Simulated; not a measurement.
# Ge5S2Pt, PBE: a self-consistent calculation at fixed positions

Program: an electronic-structure code (development build), plane waves with its own PAW datasets. The cell is a crystal's, with a point defect. It was generated, and needn't be a real material.

## Input

Lengths are in Å, energies in eV and positions fractional. Keys for the starting density, mixing and convergence are left out.

```yaml
crystal:
  lattice:
    - [4.059485, -0.003487, 0.004293]
    - [-0.506824, 6.376671, -0.005764]
    - [-1.068407, -1.974049, 7.319833]
  atoms:
    - { symbol: Ge, position: [0.241805, 0.193427, 0.446861] }
    - { symbol: Ge, position: [0.744123, 0.802163, 0.554146] }
    - { symbol: S, position: [0.303885, 0.233141, 0.214446] }
    - { symbol: S, position: [0.670346, 0.751766, 0.778471] }
    - { symbol: Ge, position: [0.701271, 0.863707, 0.163476] }
    - { symbol: Pt, position: [0.003332, 0.986159, 0.995069] }
    - { symbol: Ge, position: [0.100744, 0.498134, 0.231047] }
    - { symbol: Ge, position: [0.909074, 0.510603, 0.795529] }
kpoints:
  mp_grid: { grid: [5, 3, 3], shift: [0.0, 0.0, 0.5] }
magnetization:
  spin_polarized: false
scf:
  occupations: { method: fermi_dirac }
  lower_state_search: "off"
hamiltonian:
  pseudopotentials: { kind: paw }
  xc: pbe
total_charge: -1
basis:
  ecutwfc: 420
```

## Result

- Free energy: -35783.1469 eV per cell, -4472.8934 eV per atom (its zero depends on the PAW datasets)
- Energy extrapolated to zero smearing: -35783.0793 eV per cell
- Valence electrons: 101
- k-points at the start of the run: 23
- Spin: not polarised

Electrons near each atom are the smooth valence density's integral over a sphere (radii in Å: Ge 1.40, S 1.32, Pt 1.40). The spheres may overlap, only waves up to 11 Å⁻¹ are summed, and the values aren't ionic charges.

| Atom | Electrons |
|---|---|
| Ge 1 | 13.27 |
| Ge 2 | 13.31 |
| S 3 | 6.49 |
| S 4 | 6.54 |
| Ge 5 | 13.14 |
| Pt 6 | 17.67 |
| Ge 7 | 13.21 |
| Ge 8 | 13.22 |

Long-wave Fourier components of the smooth valence density, as its integral over the cell times exp(-iG·r), in electrons:

| h k l | d, Å | Re | Im |
|---|---|---|---|
| 0 0 1 | 7.319 | 5.85 | -10.9 |
| 0 1 0 | 6.155 | 7.84 | 11.7 |
| 0 1 -1 | 5.466 | 16.5 | 12.5 |
| 0 1 1 | 4.201 | -2.20 | -0.37 |
| 1 0 0 | 3.992 | 25.4 | 9.46 |
| 1 0 -1 | 3.774 | 30.7 | 3.40 |
| 0 0 2 | 3.660 | -1.08 | -5.80 |
| 0 1 -2 | 3.584 | 17.2 | 5.37 |
| 1 -1 0 | 3.547 | 26.6 | 8.53 |
| 1 0 1 | 3.286 | -2.05 | 7.76 |
| 1 1 -1 | 3.249 | 6.58 | -4.75 |
| 1 -1 1 | 3.199 | 8.21 | -2.31 |
| 1 -1 -1 | 3.186 | -20.1 | 5.62 |
| 1 1 0 | 3.181 | -38.4 | 4.00 |

This state isn't known to be the ground state.
